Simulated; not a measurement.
# S4Sr2F2Bi2, a composed functional: a self-consistent calculation at fixed positions

Program: an electronic-structure code (development build), plane waves with its own PAW datasets. The cell is a crystal's, with a point defect. It was generated, and needn't be a real material. It carries a charge of -2 e.

## Input

Lengths are in Å, energies in eV and positions fractional. Keys for the starting density, mixing and convergence are left out.

```yaml
crystal:
  lattice:
    - [4.013963, 0.017133, 0.05793]
    - [0.017133, 4.024606, -0.090675]
    - [0.196188, -0.30708, 14.225358]
  atoms:
    - { symbol: S, position: [0.247884, 0.248392, 0.10321] }
    - { symbol: Sr, position: [0.727841, 0.691137, 0.895429] }
    - { symbol: F, position: [0.725804, 0.25697, 0.001965] }
    - { symbol: F, position: [0.243521, 0.743782, 0.992623] }
    - { symbol: Bi, position: [0.200687, 0.279245, 0.629099] }
    - { symbol: Bi, position: [0.751537, 0.801404, 0.380951] }
    - { symbol: S, position: [0.265162, 0.217955, 0.381945] }
    - { symbol: Sr, position: [0.743042, 0.773539, 0.633317] }
    - { symbol: S, position: [0.252404, 0.295353, 0.808485] }
    - { symbol: S, position: [0.74297, 0.709536, 0.190006] }
kpoints:
  mp_grid: { grid: [5, 5, 2], shift: [0.0, 0.0, 0.5] }
magnetization:
  spin_polarized: false
scf:
  occupations: { method: fermi_dirac }
  lower_state_search: "off"
hamiltonian:
  pseudopotentials: { kind: paw }
  xc:
    exchange: { pbe: { weight: 1.0, kappa: 0.956, mu: 0.2182 } }
    correlation: pbesol
total_charge: -2
basis:
  ecutwfc: 420
```

## Result

- Free energy: -37163.4954 eV per cell, -3716.3495 eV per atom (its zero depends on the PAW datasets)
- Energy extrapolated to zero smearing: -37163.3993 eV per cell
- Valence electrons: 90
- k-points at the start of the run: 25
- Spin: not polarised

Electrons near each atom are the smooth valence density's integral over a sphere (radii in Å: S 1.32, Sr 1.40, F 0.96, Bi 1.40). The spheres may overlap, only waves up to 11 Å⁻¹ are summed, and the values aren't ionic charges.

| Atom | Electrons |
|---|---|
| S 1 | 4.85 |
| Sr 2 | 8.18 |
| F 3 | 6.68 |
| F 4 | 6.70 |
| Bi 5 | 13.37 |
| Bi 6 | 12.87 |
| S 7 | 5.38 |
| Sr 8 | 8.51 |
| S 9 | 5.44 |
| S 10 | 5.01 |

Long-wave Fourier components of the smooth valence density, as the integral over the cell of the density times exp(-iG·r), in electrons:

| h k l | d, Å | Re | Im |
|---|---|---|---|
| 0 0 1 | 14.210 | -0.96 | 6.40 |
| 0 0 2 | 7.105 | 9.30 | 0.01 |
| 0 0 3 | 4.737 | 24.6 | 2.54 |
| 0 1 0 | 4.022 | -1.77 | 3.70 |
| 1 0 0 | 4.013 | 0.87 | 4.70 |
| 0 1 -1 | 3.915 | -12.5 | 5.08 |
| 1 0 1 | 3.891 | 5.06 | 1.52 |
| 1 0 -1 | 3.833 | -11.1 | -2.00 |
| 0 1 1 | 3.825 | 2.21 | -4.60 |
| 0 1 -2 | 3.568 | 14.3 | -1.47 |
| 0 0 4 | 3.553 | -22.7 | 6.03 |
| 1 0 2 | 3.537 | -13.2 | -2.60 |
| 1 0 -2 | 3.452 | 11.4 | 4.33 |
| 0 1 2 | 3.435 | -12.7 | 3.14 |

This state isn't known to be the ground state.
